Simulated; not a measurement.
# F3Cu, B3LYP5: a self-consistent calculation at fixed positions

Program: an electronic-structure code (development build), plane waves with its own PAW datasets. The cell is a known structure type with other elements put in, at an estimated volume. It was generated, and needn't be a real material.

## Input

Lengths are in Å, energies in eV and positions fractional. Keys for the starting density, mixing and convergence are left out.

```yaml
crystal:
  lattice:
    - [3.785747, 0.0, 0.0]
    - [0.0, 3.785747, 0.0]
    - [0.0, 0.0, 3.785747]
  atoms:
    - { symbol: F, position: [0.5, 0.0, 0.0], spin: 0.0 }
    - { symbol: F, position: [0.0, 0.5, 0.0], spin: 0.0 }
    - { symbol: F, position: [0.0, 0.0, 0.5], spin: 0.0 }
    - { symbol: Cu, position: [0.0, 0.0, 0.0], spin: 0.7 }
  symmetry: { detect: false, time_reversal: true }
kpoints:
  mp_grid: { grid: [3, 3, 3], shift: [0, 0, 0] }
magnetization:
  spin_polarized: true
scf:
  occupations: { method: gaussian, width: 0.017 }
hamiltonian:
  pseudopotentials: { kind: paw }
  xc: b3lyp5
basis:
  ecutwfc: 420
```

## Result

- Free energy: -9055.5029 eV per cell, -2263.8757 eV per atom (its zero depends on the PAW datasets)
- Energy extrapolated to zero smearing: -9055.5029 eV per cell
- Valence electrons: 40
- k-points at the start of the run: 14
- Spin: collinear
- Total spin moment of the cell: about 0.8 μB

Electrons near each atom are the smooth valence density's integral over a sphere (radii in Å: F 0.96, Cu 1.40). The spheres may overlap, only waves up to 11 Å⁻¹ are summed, and the values aren't ionic charges. The spin moments are the program's own, from other spheres that don't overlap.

| Atom | Electrons | Spin moment, μB |
|---|---|---|
| F 1 | 6.69 | 0.09 |
| F 2 | 6.72 | 0.13 |
| F 3 | 6.66 | -0.03 |
| Cu 4 | 19.36 | 0.62 |

Long-wave Fourier components of the smooth valence density, as its integral over the cell times exp(-iG·r), in electrons:

| h k l | d, Å | Re | Im |
|---|---|---|---|
| 0 0 1 | 3.786 | 21.5 | 0.00 |
| 0 1 0 | 3.786 | 21.4 | 0.00 |
| 1 0 0 | 3.786 | 21.4 | 0.00 |
| 0 1 1 | 2.677 | 8.34 | 0.00 |
| 0 1 -1 | 2.677 | 8.34 | 0.00 |
| 1 0 1 | 2.677 | 8.36 | 0.00 |
| 1 0 -1 | 2.677 | 8.36 | 0.00 |
| 1 1 0 | 2.677 | 8.29 | 0.00 |
| 1 -1 0 | 2.677 | 8.29 | 0.00 |
| 1 1 1 | 2.186 | -1.02 | 0.00 |
| 1 1 -1 | 2.186 | -1.02 | 0.00 |
| 1 -1 1 | 2.186 | -1.02 | 0.00 |
| 1 -1 -1 | 2.186 | -1.02 | 0.00 |
| 0 0 2 | 1.893 | 22.0 | 0.00 |

This state isn't known to be the ground state.
